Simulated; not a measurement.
# O6F2K6C2, a composed functional: a self-consistent calculation at fixed positions

Program: an electronic-structure code (development build), plane waves with its own PAW datasets. The cell matches entry 7222940 of the Crystallography Open Database, at 1.003 times its volume per atom.

## Input

Lengths are in Å, energies in eV and positions fractional. Keys for the starting density, mixing and convergence are left out.

```yaml
crystal:
  lattice:
    - [3.71275, 2.143556, 5.469381]
    - [-3.71275, 2.143556, 5.469381]
    - [0.0, -4.287112, 5.469381]
  atoms:
    - { symbol: O, position: [0.9237, 0.75, 0.5763] }
    - { symbol: O, position: [0.5763, 0.9237, 0.75] }
    - { symbol: O, position: [0.75, 0.5763, 0.9237] }
    - { symbol: O, position: [0.0763, 0.25, 0.4237] }
    - { symbol: O, position: [0.4237, 0.0763, 0.25] }
    - { symbol: O, position: [0.25, 0.4237, 0.0763] }
    - { symbol: F, position: [0.0, 0.0, 0.0] }
    - { symbol: F, position: [0.5, 0.5, 0.5] }
    - { symbol: K, position: [0.3169, 0.75, 0.1831] }
    - { symbol: K, position: [0.1831, 0.3169, 0.75] }
    - { symbol: K, position: [0.75, 0.1831, 0.3169] }
    - { symbol: K, position: [0.6831, 0.25, 0.8169] }
    - { symbol: K, position: [0.8169, 0.6831, 0.25] }
    - { symbol: K, position: [0.25, 0.8169, 0.6831] }
    - { symbol: C, position: [0.75, 0.75, 0.75] }
    - { symbol: C, position: [0.25, 0.25, 0.25] }
kpoints:
  mp_grid: { grid: [3, 3, 3], shift: [0.0, 0.0, 0.0] }
magnetization:
  spin_polarized: false
scf:
  occupations: { method: fermi_dirac }
  lower_state_search: "off"
hamiltonian:
  pseudopotentials: { kind: paw }
  xc: { exchange: r2scan, correlation: pbesol }
basis:
  ecutwfc: 500
```

## Result

- Free energy: -14835.1312 eV per cell, -927.1957 eV per atom (its zero depends on the PAW datasets)
- Energy extrapolated to zero smearing: -14835.1312 eV per cell
- Valence electrons: 112
- k-points at the start of the run: 6
- Spin: not polarised

Electrons near each atom are the smooth valence density's integral over a sphere (radii in Å: O 0.95, F 0.96, K 1.40, C 1.06). The spheres may overlap, only waves up to 11 Å⁻¹ are summed, and the values aren't ionic charges.

| Atom | Electrons |
|---|---|
| O 1 | 5.99 |
| O 2 | 5.99 |
| O 3 | 5.99 |
| O 4 | 5.99 |
| O 5 | 5.99 |
| O 6 | 5.99 |
| F 7 | 6.76 |
| F 8 | 6.76 |
| K 9 | 7.86 |
| K 10 | 7.86 |
| K 11 | 7.86 |
| K 12 | 7.86 |
| K 13 | 7.86 |
| K 14 | 7.86 |
| C 15 | 5.94 |
| C 16 | 5.94 |

Long-wave Fourier components of the smooth valence density, as the integral over the cell of the density times exp(-iG·r), in electrons:

| h k l | d, Å | Re | Im |
|---|---|---|---|
| 0 1 1 | 5.061 | -2.55 | 0.00 |
| 1 0 1 | 5.061 | -2.55 | 0.00 |
| 1 1 0 | 5.061 | -2.55 | 0.00 |
| 1 -1 0 | 3.713 | 6.59 | 0.00 |
| 0 1 -1 | 3.713 | 6.59 | 0.00 |
| 1 0 -1 | 3.713 | 6.59 | 0.00 |
| 1 1 2 | 3.458 | 26.3 | 0.00 |
| 2 1 1 | 3.458 | 26.3 | 0.00 |
| 1 2 1 | 3.458 | 26.3 | 0.00 |
| 0 1 2 | 3.072 | 7.32 | 0.00 |
| 0 2 1 | 3.072 | -7.32 | 0.00 |
| 1 0 2 | 3.072 | -7.32 | 0.00 |
| 2 0 1 | 3.072 | 7.32 | 0.00 |
| 2 1 0 | 3.072 | -7.32 | 0.00 |

This state isn't known to be the ground state.
